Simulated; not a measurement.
# Y3O5, r2SCAN50: a self-consistent calculation at fixed positions

Program: an electronic-structure code (development build), plane waves with its own PAW datasets. The system is an isolated atom, molecule or cluster in a periodic box.

## Input

Lengths are in Å, energies in eV and positions fractional. Keys for the starting density, mixing and convergence are left out.

```yaml
crystal:
  lattice:
    - [10.490226, 0.0, 0.0]
    - [0.0, 12.827511, 0.0]
    - [0.0, 0.0, 11.830208]
  atoms:
    - { symbol: "Y", position: [0.609868311, 0.465193581, 0.489920138] }
    - { symbol: O, position: [0.646114332, 0.534279974, 0.313801812] }
    - { symbol: O, position: [0.60976952, 0.28940459, 0.449188946] }
    - { symbol: O, position: [0.391168936, 0.495731405, 0.507644514] }
    - { symbol: O, position: [0.607486727, 0.642611576, 0.528596514] }
    - { symbol: "Y", position: [0.353885668, 0.428190528, 0.686198188] }
    - { symbol: "Y", position: [0.644511318, 0.71059541, 0.351140262] }
    - { symbol: O, position: [0.569896915, 0.396235793, 0.664641619] }
kpoints:
  mp_grid: { grid: [1, 1, 1], shift: [0, 0, 0] }
magnetization:
  spin_polarized: true
scf:
  occupations: { method: methfessel_paxton, width: 0.0265 }
hamiltonian:
  pseudopotentials: { kind: paw }
  xc: r2scan50
basis:
  ecutwfc: 500
```

## Result

- Free energy: -14409.3870 eV per cell, -1801.1734 eV per atom (its zero depends on the PAW datasets)
- Valence electrons: 63
- k-points at the start of the run: 1
- Spin: collinear
- Total spin moment of the cell: about 1.0 μB

Electrons near each atom are the smooth valence density's integral over a sphere (radii in Å: Y 1.40, O 0.95). The spheres may overlap, only waves up to 11 Å⁻¹ are summed, and the values aren't ionic charges. The spin moments are the program's own, from other spheres that don't overlap.

| Atom | Electrons | Spin moment, μB |
|---|---|---|
| Y 1 | 8.76 | -0.01 |
| O 2 | 5.57 | 0.00 |
| O 3 | 5.40 | 0.90 |
| O 4 | 5.55 | 0.00 |
| O 5 | 5.56 | 0.00 |
| Y 6 | 8.67 | 0.00 |
| Y 7 | 8.69 | 0.00 |
| O 8 | 5.57 | 0.03 |

Long-wave Fourier components of the smooth valence density, as its integral over the cell times exp(-iG·r), in electrons:

| h k l | d, Å | Re | Im |
|---|---|---|---|
| 0 1 0 | 12.828 | -44.1 | -0.94 |
| 0 0 1 | 11.830 | -43.7 | -0.42 |
| 1 0 0 | 10.490 | -43.5 | 18.0 |
| 0 1 1 | 8.696 | 42.3 | -3.33 |
| 0 1 -1 | 8.696 | 18.2 | 4.75 |
| 1 1 0 | 8.120 | 23.3 | -5.42 |
| 1 -1 0 | 8.120 | 38.0 | -9.81 |
| 1 0 1 | 7.849 | 46.2 | -15.2 |
| 1 0 -1 | 7.849 | 15.9 | -12.6 |
| 1 1 1 | 6.695 | -36.1 | 11.5 |
| 1 1 -1 | 6.695 | -1.19 | -2.16 |
| 1 -1 1 | 6.695 | -26.9 | 8.05 |
| 1 -1 -1 | 6.695 | -22.4 | 6.82 |
| 0 2 0 | 6.414 | 12.3 | 6.31 |

This state isn't known to be the ground state.
